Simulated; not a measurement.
# Tl3S3, Hartree-Fock: a self-consistent calculation at fixed positions

Program: an electronic-structure code (development build), plane waves with its own PAW datasets. The cell is a known structure type with other elements put in, at an estimated volume. It was generated, and needn't be a real material.

## Input

Lengths are in Å, energies in eV and positions fractional. Keys for the starting density, mixing and convergence are left out.

```yaml
crystal:
  lattice:
    - [4.312521, 0.0, 0.0]
    - [-2.156261, 3.734757, 0.0]
    - [0.0, 0.0, 9.889772]
  atoms:
    - { symbol: Tl, position: [0.3333, 0.0, 0.3333] }
    - { symbol: Tl, position: [0.0, 0.3333, 0.66663] }
    - { symbol: Tl, position: [0.6667, 0.6667, 0.99997] }
    - { symbol: S, position: [0.21, 0.0, 0.8333] }
    - { symbol: S, position: [0.0, 0.21, 0.16663] }
    - { symbol: S, position: [0.79, 0.79, 0.49997] }
kpoints:
  mp_grid: { grid: [3, 3, 1], shift: [0, 0, 0] }
magnetization:
  spin_polarized: false
scf:
  occupations: { method: cold, width: 0.0315 }
hamiltonian:
  pseudopotentials: { kind: paw }
  xc: hf
total_charge: -1
basis:
  ecutwfc: 420
```

## Result

The hybrid ran on the mesh above. Its free energy and density were then corrected to a 5×5×2 mesh, by adding the change that a PBE run showed between the two meshes.

- Free energy: -36586.5312 eV per cell, -6097.7552 eV per atom (its zero depends on the PAW datasets)
- Valence electrons: 58
- k-points at the start of the run: 3
- Spin: not polarised

Electrons near each atom are the smooth valence density's integral over a sphere (radii in Å: Tl 1.40, S 1.32). The spheres may overlap, only waves up to 11 Å⁻¹ are summed, and the values aren't ionic charges.

| Atom | Electrons |
|---|---|
| Tl 1 | 11.23 |
| Tl 2 | 11.23 |
| Tl 3 | 11.23 |
| S 4 | 5.37 |
| S 5 | 5.37 |
| S 6 | 5.37 |

Long-wave Fourier components of the smooth valence density, as its integral over the cell times exp(-iG·r), in electrons:

| h k l | d, Å | Re | Im |
|---|---|---|---|
| 0 1 0 | 3.735 | 5.44 | 0.00 |
| 1 0 0 | 3.735 | 5.44 | 0.00 |
| 1 -1 0 | 3.735 | 5.44 | 0.00 |
| 0 1 1 | 3.494 | -1.64 | -2.85 |
| 0 1 -1 | 3.494 | -7.85 | 13.6 |
| 1 0 1 | 3.494 | -7.86 | 13.6 |
| 1 0 -1 | 3.494 | -1.65 | -2.85 |
| 1 -1 1 | 3.494 | 3.29 | 0.00 |
| 1 -1 -1 | 3.494 | 15.7 | 0.00 |
| 0 0 3 | 3.297 | 13.5 | 0.01 |
| 0 1 2 | 2.980 | -13.5 | 23.4 |
| 0 1 -2 | 2.980 | 1.15 | 1.99 |
| 1 0 2 | 2.980 | 1.15 | 1.99 |
| 1 0 -2 | 2.980 | -13.5 | 23.4 |

This state isn't known to be the ground state.
